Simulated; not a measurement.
# Pd2Cl4, r2SCAN +U: a self-consistent calculation at fixed positions

Program: an electronic-structure code (development build), plane waves with its own PAW datasets. The cell is a known structure type with other elements put in, at an estimated volume. It was generated, and needn't be a real material.

## Input

Lengths are in Å, energies in eV and positions fractional. Keys for the starting density, mixing and convergence are left out.

```yaml
crystal:
  lattice:
    - [6.10974565, 0.0, 0.0]
    - [0.0, 6.10974565, 0.0]
    - [0.0, 0.0, 4.01625155]
  atoms:
    - { symbol: Pd, position: [0.0, 0.0, 0.0], spin: 2.0 }
    - { symbol: Pd, position: [0.5, 0.5, 0.5], spin: -2.0 }
    - { symbol: Cl, position: [0.304, 0.304, 0.0] }
    - { symbol: Cl, position: [0.696, 0.696, 0.0] }
    - { symbol: Cl, position: [0.804, 0.196, 0.5] }
    - { symbol: Cl, position: [0.196, 0.804, 0.5] }
kpoints:
  mp_grid: { grid: [3, 3, 5], shift: [0.0, 0.0, 0.5] }
magnetization:
  spin_polarized: true
scf:
  occupations: { method: fermi_dirac }
hamiltonian:
  pseudopotentials: { kind: paw }
  xc: r2scan
  hubbard:
    projectors: all-electron-ortho-atomic
    sites: [{ species: Pd, l: d, u_eff: 2.65 }]
basis:
  ecutwfc: 500
```

## Result

- Free energy: -18307.1529 eV per cell, -3051.1921 eV per atom (its zero depends on the PAW datasets)
- Energy extrapolated to zero smearing: -18307.1525 eV per cell
- Valence electrons: 64
- k-points at the start of the run: 12
- Spin: collinear
- Total spin moment of the cell: about 0.0 μB

Electrons near each atom are the smooth valence density's integral over a sphere (radii in Å: Pd 1.40, Cl 1.28). The spheres may overlap, only waves up to 11 Å⁻¹ are summed, and the values aren't ionic charges. The spin moments are the program's own, from other spheres that don't overlap.

| Atom | Electrons | Spin moment, μB |
|---|---|---|
| Pd 1 | 16.75 | 1.26 |
| Pd 2 | 16.75 | -1.26 |
| Cl 3 | 6.16 | -0.09 |
| Cl 4 | 6.16 | -0.09 |
| Cl 5 | 6.16 | 0.09 |
| Cl 6 | 6.16 | 0.09 |

Long-wave Fourier components of the smooth valence density, as the integral over the cell of the density times exp(-iG·r), in electrons:

| h k l | d, Å | Re | Im |
|---|---|---|---|
| 1 1 0 | 4.320 | 30.4 | 0.00 |
| 1 -1 0 | 4.320 | 30.4 | 0.00 |
| 0 1 1 | 3.356 | 19.5 | 0.00 |
| 0 1 -1 | 3.356 | 19.5 | 0.00 |
| 1 0 1 | 3.356 | 19.5 | 0.00 |
| 1 0 -1 | 3.356 | 19.5 | 0.00 |
| 0 2 0 | 3.055 | 12.4 | 0.00 |
| 2 0 0 | 3.055 | 12.4 | 0.00 |
| 1 1 1 | 2.942 | -12.0 | 0.00 |
| 1 1 -1 | 2.942 | -12.0 | 0.00 |
| 1 -1 1 | 2.942 | 12.0 | 0.00 |
| 1 -1 -1 | 2.942 | 12.0 | 0.00 |
| 1 2 0 | 2.732 | 7.14 | 0.00 |
| 1 -2 0 | 2.732 | -7.14 | 0.00 |

This state isn't known to be the ground state.
